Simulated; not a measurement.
# TaNaS2, HSE06: a self-consistent calculation at fixed positions

Program: an electronic-structure code (development build), plane waves with its own PAW datasets. The cell is a known structure type with other elements put in, at an estimated volume. It was generated, and needn't be a real material.

## Input

Lengths are in Å, energies in eV and positions fractional. Keys for the starting density, mixing and convergence are left out.

```yaml
crystal:
  lattice:
    - [1.763346, 3.054203, 0.0]
    - [-1.763346, 3.054203, 0.0]
    - [-1.763346, 1.018064, 6.974087]
  atoms:
    - { symbol: Ta, position: [0.0, 0.0, 0.0] }
    - { symbol: Na, position: [0.5, 0.0, 0.5] }
    - { symbol: S, position: [0.274, 0.452, 0.822] }
    - { symbol: S, position: [0.726, 0.548, 0.178] }
kpoints:
  mp_grid: { grid: [4, 4, 2], shift: [0, 0, 0] }
magnetization:
  spin_polarized: false
scf:
  occupations: { method: fermi_dirac }
hamiltonian:
  pseudopotentials: { kind: paw }
  xc: hse06
basis:
  ecutwfc: 420
```

## Result

The hybrid ran on the mesh above. Its free energy and density were then corrected to a 6×6×3 mesh, by adding the change that a PBE run showed between the two meshes.

- Free energy: -13227.8417 eV per cell, -3306.9604 eV per atom (its zero depends on the PAW datasets)
- Valence electrons: 34
- k-points at the start of the run: 14
- Spin: not polarised

Electrons near each atom are the smooth valence density's integral over a sphere (radii in Å: Ta 1.40, Na 1.40, S 1.32). The spheres may overlap, only waves up to 11 Å⁻¹ are summed, and the values aren't ionic charges.

| Atom | Electrons |
|---|---|
| Ta 1 | 11.59 |
| Na 2 | 8.21 |
| S 3 | 5.74 |
| S 4 | 5.74 |

Long-wave Fourier components of the smooth valence density, as the integral over the cell of the density times exp(-iG·r), in electrons:

| h k l | d, Å | Re | Im |
|---|---|---|---|
| 0 0 1 | 6.974 | 7.51 | 0.00 |
| 0 0 2 | 3.487 | 10.4 | 0.00 |
| 1 1 0 | 3.022 | -0.83 | 0.00 |
| 0 1 1 | 3.022 | -0.82 | 0.00 |
| 1 0 0 | 3.022 | -0.83 | 0.00 |
| 0 1 0 | 2.932 | 8.08 | 0.00 |
| 1 0 -1 | 2.932 | 8.07 | 0.00 |
| 1 1 1 | 2.932 | 8.07 | 0.00 |
| 0 1 2 | 2.638 | 15.2 | 0.00 |
| 1 1 -1 | 2.638 | 15.2 | 0.00 |
| 1 0 1 | 2.638 | 15.2 | 0.00 |
| 1 0 -2 | 2.467 | -3.47 | 0.00 |
| 1 1 2 | 2.467 | -3.47 | 0.00 |
| 0 1 -1 | 2.467 | -3.46 | 0.00 |

This state isn't known to be the ground state.
